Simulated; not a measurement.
# NiC2N2Se2, a composed functional: a self-consistent calculation at fixed positions

Program: an electronic-structure code (development build), plane waves with its own PAW datasets. The cell is a known structure type with other elements put in, then strained and with its atoms displaced. It was generated, and needn't be a real material.

## Input

Lengths are in Å, energies in eV and positions fractional. Keys for the starting density, mixing and convergence are left out.

```yaml
crystal:
  lattice:
    - [-0.009533, 4.043128, -0.039197]
    - [5.353778, -2.035123, -0.078843]
    - [1.811741, 0.058099, -6.336673]
  atoms:
    - { symbol: Ni, position: [0.991743, 0.009131, 0.998692] }
    - { symbol: C, position: [0.756778, 0.521622, 0.779394] }
    - { symbol: C, position: [0.24783, 0.462164, 0.219593] }
    - { symbol: "N", position: [0.874655, 0.733446, 0.804677] }
    - { symbol: "N", position: [0.08779, 0.26417, 0.186891] }
    - { symbol: Se, position: [0.633026, 0.248965, 0.71123] }
    - { symbol: Se, position: [0.387716, 0.778004, 0.258996] }
kpoints:
  mp_grid: { grid: [3, 2, 2], shift: [0, 0, 0] }
magnetization:
  spin_polarized: false
scf:
  occupations: { method: fermi_dirac }
hamiltonian:
  pseudopotentials: { kind: paw }
  xc:
    exchange: hjs_pbesol
    correlation: pbesol
    exx: { coeff: 0.318, omega: 0.299 }
basis:
  ecutwfc: 420
```

## Result

The hybrid ran on the mesh above. Its free energy and density were then corrected to a 5×4×3 mesh, by adding the change that a PBEsol run showed between the two meshes.

- Free energy: -17952.5533 eV per cell, -2564.6505 eV per atom (its zero depends on the PAW datasets)
- Valence electrons: 68
- k-points at the start of the run: 8
- Spin: not polarised

Electrons near each atom are the smooth valence density's integral over a sphere (radii in Å: Ni 1.38, C 1.06, N 1.02, Se 1.40). The spheres may overlap, only waves up to 11 Å⁻¹ are summed, and the values aren't ionic charges.

| Atom | Electrons |
|---|---|
| Ni 1 | 17.07 |
| C 2 | 4.86 |
| C 3 | 4.73 |
| N 4 | 5.24 |
| N 5 | 5.31 |
| Se 6 | 15.49 |
| Se 7 | 15.24 |

Long-wave Fourier components of the smooth valence density, as its integral over the cell times exp(-iG·r), in electrons:

| h k l | d, Å | Re | Im |
|---|---|---|---|
| 0 0 1 | 6.301 | 16.9 | -0.10 |
| 0 1 0 | 5.116 | 11.4 | -1.39 |
| 0 1 1 | 4.702 | 31.3 | -0.95 |
| 1 -1 0 | 3.773 | 1.12 | 1.64 |
| 1 0 0 | 3.747 | 3.44 | 2.68 |
| 0 1 -1 | 3.502 | -2.30 | 3.15 |
| 1 0 1 | 3.414 | -6.38 | 0.18 |
| 1 -1 -1 | 3.373 | -7.18 | 2.32 |
| 0 0 2 | 3.151 | -16.5 | -4.05 |
| 0 1 2 | 3.121 | 5.09 | -1.43 |
| 1 -1 1 | 3.116 | 41.4 | 4.11 |
| 1 0 -1 | 3.056 | 41.0 | -1.66 |
| 0 2 1 | 2.656 | 20.4 | -1.67 |
| 1 1 1 | 2.626 | -6.43 | 0.36 |

This state isn't known to be the ground state.
